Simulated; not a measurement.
# Ho3Si6Pt6, PBE: a self-consistent calculation at fixed positions

Program: an electronic-structure code (development build), plane waves with its own PAW datasets. The cell is a slab in vacuum. It was generated, and needn't be a real material.

## Input

Lengths are in Å, energies in eV and positions fractional. Keys for the starting density, mixing and convergence are left out.

```yaml
crystal:
  lattice:
    - [4.133338, 0.0, 0.0]
    - [2.061445, -7.676165, 0.0]
    - [0.0, 0.0, 16.313312]
  atoms:
    - { symbol: Ho, position: [0.092147, 0.796132, 0.079784] }
    - { symbol: Ho, position: [0.298067, 0.38618, 0.220202] }
    - { symbol: Ho, position: [0.487879, 0.962118, 0.372786] }
    - { symbol: Si, position: [0.439306, 0.087795, 0.053633] }
    - { symbol: Si, position: [0.603399, 0.694919, 0.203494] }
    - { symbol: Si, position: [0.842992, 0.278395, 0.344496] }
    - { symbol: Si, position: [0.749821, 0.506658, 0.093595] }
    - { symbol: Si, position: [0.93535, 0.077105, 0.233888] }
    - { symbol: Si, position: [0.141675, 0.657393, 0.384613] }
    - { symbol: Pt, position: [0.315307, 0.403015, 0.043292] }
    - { symbol: Pt, position: [0.494953, 0.98757, 0.184326] }
    - { symbol: Pt, position: [0.653727, 0.576525, 0.328744] }
    - { symbol: Pt, position: [0.897302, 0.186215, 0.111971] }
    - { symbol: Pt, position: [0.095641, 0.788581, 0.259912] }
    - { symbol: Pt, position: [0.273602, 0.365354, 0.405202] }
kpoints:
  mp_grid: { grid: [5, 3, 1], shift: [0.5, 0.0, 0.0] }
magnetization:
  spin_polarized: false
scf:
  occupations: { method: fermi_dirac }
  lower_state_search: "off"
hamiltonian:
  pseudopotentials: { kind: paw }
  xc: pbe
basis:
  ecutwfc: 420
```

## Result

- Free energy: -112910.5201 eV per cell, -7527.3680 eV per atom (its zero depends on the PAW datasets)
- Energy extrapolated to zero smearing: -112909.4154 eV per cell
- Valence electrons: 195
- k-points at the start of the run: 8
- Spin: not polarised

Electrons near each atom are the smooth valence density's integral over a sphere (radii in Å: Ho 1.40, Si 1.40, Pt 1.40). The spheres may overlap, only waves up to 11 Å⁻¹ are summed, and the values aren't ionic charges.

| Atom | Electrons |
|---|---|
| Ho 1 | 19.05 |
| Ho 2 | 19.09 |
| Ho 3 | 18.97 |
| Si 4 | 3.90 |
| Si 5 | 4.56 |
| Si 6 | 3.94 |
| Si 7 | 3.89 |
| Si 8 | 4.70 |
| Si 9 | 4.21 |
| Pt 10 | 17.19 |
| Pt 11 | 17.67 |
| Pt 12 | 17.59 |
| Pt 13 | 17.50 |
| Pt 14 | 17.66 |
| Pt 15 | 17.22 |

Long-wave Fourier components of the smooth valence density, as its integral over the cell times exp(-iG·r), in electrons:

| h k l | d, Å | Re | Im |
|---|---|---|---|
| 0 0 1 | 16.313 | 24.3 | -137 |
| 0 0 2 | 8.157 | -25.2 | -11.2 |
| 0 1 0 | 7.676 | -3.90 | -2.37 |
| 0 1 1 | 6.946 | 9.13 | -6.34 |
| 0 1 -1 | 6.946 | 0.51 | -3.30 |
| 0 1 2 | 5.590 | -14.3 | -28.0 |
| 0 1 -2 | 5.590 | 1.78 | -0.49 |
| 0 0 3 | 5.438 | 16.6 | -36.1 |
| 0 1 3 | 4.437 | -32.2 | 9.93 |
| 0 1 -3 | 4.437 | -4.52 | 17.2 |
| 0 0 4 | 4.078 | -22.8 | -15.7 |
| 1 0 0 | 3.992 | -13.1 | -36.3 |
| 1 1 0 | 3.990 | -9.24 | 27.6 |
| 1 0 1 | 3.877 | -0.32 | 4.06 |

This state isn't known to be the ground state.
